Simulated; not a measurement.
# BaCo2As2O8, PBE: a self-consistent calculation at fixed positions

Program: an electronic-structure code (development build), plane waves with its own PAW datasets. The cell is disordered. It was generated, and needn't be a real material.

## Input

Lengths are in Å, energies in eV and positions fractional. Keys for the starting density, mixing and convergence are left out.

```yaml
crystal:
  lattice:
    - [6.192235, -0.553413, -0.214402]
    - [-0.941056, 6.879912, 0.507904]
    - [-0.13783, 0.309773, 4.524531]
  atoms:
    - { symbol: Ba, position: [0.0392, 0.772046, 0.623464] }
    - { symbol: Co, position: [0.500671, 0.96958, 0.944098] }
    - { symbol: Co, position: [0.33551, 0.281044, 0.978326] }
    - { symbol: As, position: [0.106157, 0.267762, 0.462726] }
    - { symbol: As, position: [0.452858, 0.60243, 0.249826] }
    - { symbol: O, position: [0.612716, 0.882823, 0.431888] }
    - { symbol: O, position: [0.775963, 0.823652, 0.094303] }
    - { symbol: O, position: [0.806926, 0.158893, 0.163122] }
    - { symbol: O, position: [0.012561, 0.376455, 0.970475] }
    - { symbol: O, position: [0.573773, 0.315514, 0.38099] }
    - { symbol: O, position: [0.780387, 0.471297, 0.100662] }
    - { symbol: O, position: [0.775911, 0.092199, 0.615474] }
    - { symbol: O, position: [0.813286, 0.361142, 0.644211] }
kpoints:
  mp_grid: { grid: [3, 3, 4], shift: [0.0, 0.0, 0.0] }
magnetization:
  spin_polarized: false
scf:
  occupations: { method: fermi_dirac }
  lower_state_search: "off"
hamiltonian:
  pseudopotentials: { kind: paw }
  xc: pbe
basis:
  ecutwfc: 420
```

## Result

- Free energy: -30424.3230 eV per cell, -2340.3325 eV per atom (its zero depends on the PAW datasets)
- Energy extrapolated to zero smearing: -30424.0717 eV per cell
- Valence electrons: 122
- k-points at the start of the run: 19
- Spin: not polarised

Electrons near each atom are the smooth valence density's integral over a sphere (radii in Å: Ba 1.40, Co 1.39, As 1.40, O 0.95). The spheres may overlap, only waves up to 11 Å⁻¹ are summed, and the values aren't ionic charges.

| Atom | Electrons |
|---|---|
| Ba 1 | 7.33 |
| Co 2 | 16.11 |
| Co 3 | 16.19 |
| As 4 | 13.75 |
| As 5 | 13.72 |
| O 6 | 5.37 |
| O 7 | 5.39 |
| O 8 | 5.29 |
| O 9 | 5.37 |
| O 10 | 5.33 |
| O 11 | 5.28 |
| O 12 | 5.34 |
| O 13 | 5.33 |

Long-wave Fourier components of the smooth valence density, as its integral over the cell times exp(-iG·r), in electrons:

| h k l | d, Å | Re | Im |
|---|---|---|---|
| 0 1 0 | 6.725 | 0.22 | -23.6 |
| 1 0 0 | 6.056 | -15.5 | 5.27 |
| 1 -1 0 | 5.084 | 1.30 | 20.6 |
| 0 0 1 | 4.486 | 13.0 | -11.5 |
| 1 1 0 | 4.080 | -18.5 | -2.42 |
| 0 1 1 | 3.983 | 7.58 | 11.6 |
| 1 0 -1 | 3.675 | -22.8 | -16.0 |
| 1 -1 -1 | 3.611 | -13.9 | 7.12 |
| 1 0 1 | 3.538 | -16.3 | 5.67 |
| 0 1 -1 | 3.523 | -0.12 | -13.7 |
| 0 2 0 | 3.362 | -13.2 | 17.2 |
| 1 -2 0 | 3.256 | -15.5 | 12.8 |
| 1 -1 1 | 3.161 | 8.42 | -21.9 |
| 1 1 1 | 3.102 | -25.8 | -6.41 |

This state isn't known to be the ground state.
